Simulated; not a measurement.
# DyPd3B, PBE: a self-consistent calculation at fixed positions

Program: an electronic-structure code (development build), plane waves with its own PAW datasets. The cell is strained, with displaced atoms. It was generated, and needn't be a real material.

## Input

Lengths are in Å, energies in eV and positions fractional. Keys for the starting density, mixing and convergence are left out.

```yaml
crystal:
  lattice:
    - [4.212418, -0.000535, -9.0e-06]
    - [-0.000535, 4.217314, -0.001512]
    - [-9.0e-06, -0.001512, 4.212841]
  atoms:
    - { symbol: Dy, position: [0.003733, 0.006675, 0.976695] }
    - { symbol: Pd, position: [0.00301, 0.500616, 0.463735] }
    - { symbol: Pd, position: [0.5002, 0.966058, 0.490924] }
    - { symbol: Pd, position: [0.500887, 0.530595, 0.03803] }
    - { symbol: B, position: [0.503159, 0.499901, 0.476553] }
kpoints:
  mp_grid: { grid: [4, 4, 4], shift: [0.0, 0.5, 0.0] }
magnetization:
  spin_polarized: false
scf:
  occupations: { method: fermi_dirac }
  lower_state_search: "off"
hamiltonian:
  pseudopotentials: { kind: paw }
  xc: pbe
basis:
  ecutwfc: 420
```

## Result

- Free energy: -31678.2170 eV per cell, -6335.6434 eV per atom (its zero depends on the PAW datasets)
- Energy extrapolated to zero smearing: -31677.7830 eV per cell
- Valence electrons: 77
- k-points at the start of the run: 32
- Spin: not polarised

Electrons near each atom are the smooth valence density's integral over a sphere (radii in Å: Dy 1.40, Pd 1.40, B 1.15). The spheres may overlap, only waves up to 11 Å⁻¹ are summed, and the values aren't ionic charges.

| Atom | Electrons |
|---|---|
| Dy 1 | 18.01 |
| Pd 2 | 17.58 |
| Pd 3 | 17.62 |
| Pd 4 | 17.70 |
| B 5 | 3.54 |

Long-wave Fourier components of the smooth valence density, as its integral over the cell times exp(-iG·r), in electrons:

| h k l | d, Å | Re | Im |
|---|---|---|---|
| 0 1 0 | 4.217 | -0.95 | 5.18 |
| 0 0 1 | 4.213 | -1.05 | -5.50 |
| 1 0 0 | 4.212 | -0.87 | -0.50 |
| 0 1 -1 | 2.982 | 1.97 | -7.62 |
| 1 -1 0 | 2.981 | 2.42 | 5.02 |
| 1 1 0 | 2.980 | 2.37 | -5.32 |
| 0 1 1 | 2.979 | 3.48 | 5.87 |
| 1 0 -1 | 2.979 | 2.81 | -2.91 |
| 1 0 1 | 2.979 | 2.84 | 2.80 |
| 1 -1 1 | 2.434 | 37.9 | 1.59 |
| 1 1 -1 | 2.433 | 37.7 | -2.52 |
| 1 -1 -1 | 2.433 | 36.8 | -2.11 |
| 1 1 1 | 2.432 | 36.9 | 1.17 |
| 0 2 0 | 2.109 | 32.4 | -0.51 |

This state isn't known to be the ground state.
